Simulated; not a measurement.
# In2Fe2O6, a composed functional: a self-consistent calculation at fixed positions

Program: an electronic-structure code (development build), plane waves with its own PAW datasets. The cell matches entry 2009424 of the Crystallography Open Database, at 1.046 times its volume per atom.

## Input

Lengths are in Å, energies in eV and positions fractional. Keys for the starting density, mixing and convergence are left out.

```yaml
crystal:
  lattice:
    - [3.37682, 0.0, 0.0]
    - [-1.68841, 2.924415, 0.0]
    - [0.0, 0.0, 12.357312]
  atoms:
    - { symbol: In, position: [0.0, 0.0, 0.0] }
    - { symbol: In, position: [0.0, 0.0, 0.5] }
    - { symbol: Fe, position: [0.66667, 0.33333, 0.25] }
    - { symbol: Fe, position: [0.33333, 0.66667, 0.75] }
    - { symbol: O, position: [0.66667, 0.33333, 0.085] }
    - { symbol: O, position: [0.33333, 0.66667, 0.585] }
    - { symbol: O, position: [0.66667, 0.33333, 0.415] }
    - { symbol: O, position: [0.33333, 0.66667, 0.915] }
    - { symbol: O, position: [0.0, 0.0, 0.25] }
    - { symbol: O, position: [0.0, 0.0, 0.75] }
kpoints:
  mp_grid: { grid: [6, 6, 2], shift: [0.0, 0.0, 0.0] }
magnetization:
  spin_polarized: false
scf:
  occupations: { method: gaussian, width: 0.0246 }
  lower_state_search: "off"
hamiltonian:
  pseudopotentials: { kind: paw }
  xc: { exchange: r2scan, correlation: pbe }
basis:
  ecutwfc: 500
```

## Result

- Free energy: -23602.6620 eV per cell, -2360.2662 eV per atom (its zero depends on the PAW datasets)
- Energy extrapolated to zero smearing: -23602.6579 eV per cell
- Valence electrons: 94
- k-points at the start of the run: 14
- Spin: not polarised

Electrons near each atom are the smooth valence density's integral over a sphere (radii in Å: In 1.40, Fe 1.40, O 0.95). The spheres may overlap, only waves up to 11 Å⁻¹ are summed, and the values aren't ionic charges.

| Atom | Electrons |
|---|---|
| In 1 | 11.47 |
| In 2 | 11.47 |
| Fe 3 | 15.91 |
| Fe 4 | 15.91 |
| O 5 | 5.71 |
| O 6 | 5.71 |
| O 7 | 5.71 |
| O 8 | 5.71 |
| O 9 | 5.65 |
| O 10 | 5.65 |

Long-wave Fourier components of the smooth valence density, as its integral over the cell times exp(-iG·r), in electrons:

| h k l | d, Å | Re | Im |
|---|---|---|---|
| 0 0 2 | 6.179 | -7.06 | 0.00 |
| 0 0 4 | 3.089 | 37.2 | 0.00 |
| 0 1 0 | 2.924 | 3.52 | 0.00 |
| 1 0 0 | 2.924 | 3.52 | 0.00 |
| 1 -1 0 | 2.924 | 3.52 | 0.00 |
| 0 1 1 | 2.846 | -26.8 | 0.00 |
| 0 1 -1 | 2.846 | 26.8 | 0.00 |
| 1 0 1 | 2.846 | 26.8 | 0.00 |
| 1 0 -1 | 2.846 | -26.8 | 0.00 |
| 1 -1 1 | 2.846 | -26.8 | 0.00 |
| 1 -1 -1 | 2.846 | 26.8 | 0.00 |
| 0 1 2 | 2.643 | 11.7 | 0.00 |
| 0 1 -2 | 2.643 | 11.7 | 0.00 |
| 1 0 2 | 2.643 | 11.7 | 0.00 |

This state isn't known to be the ground state.
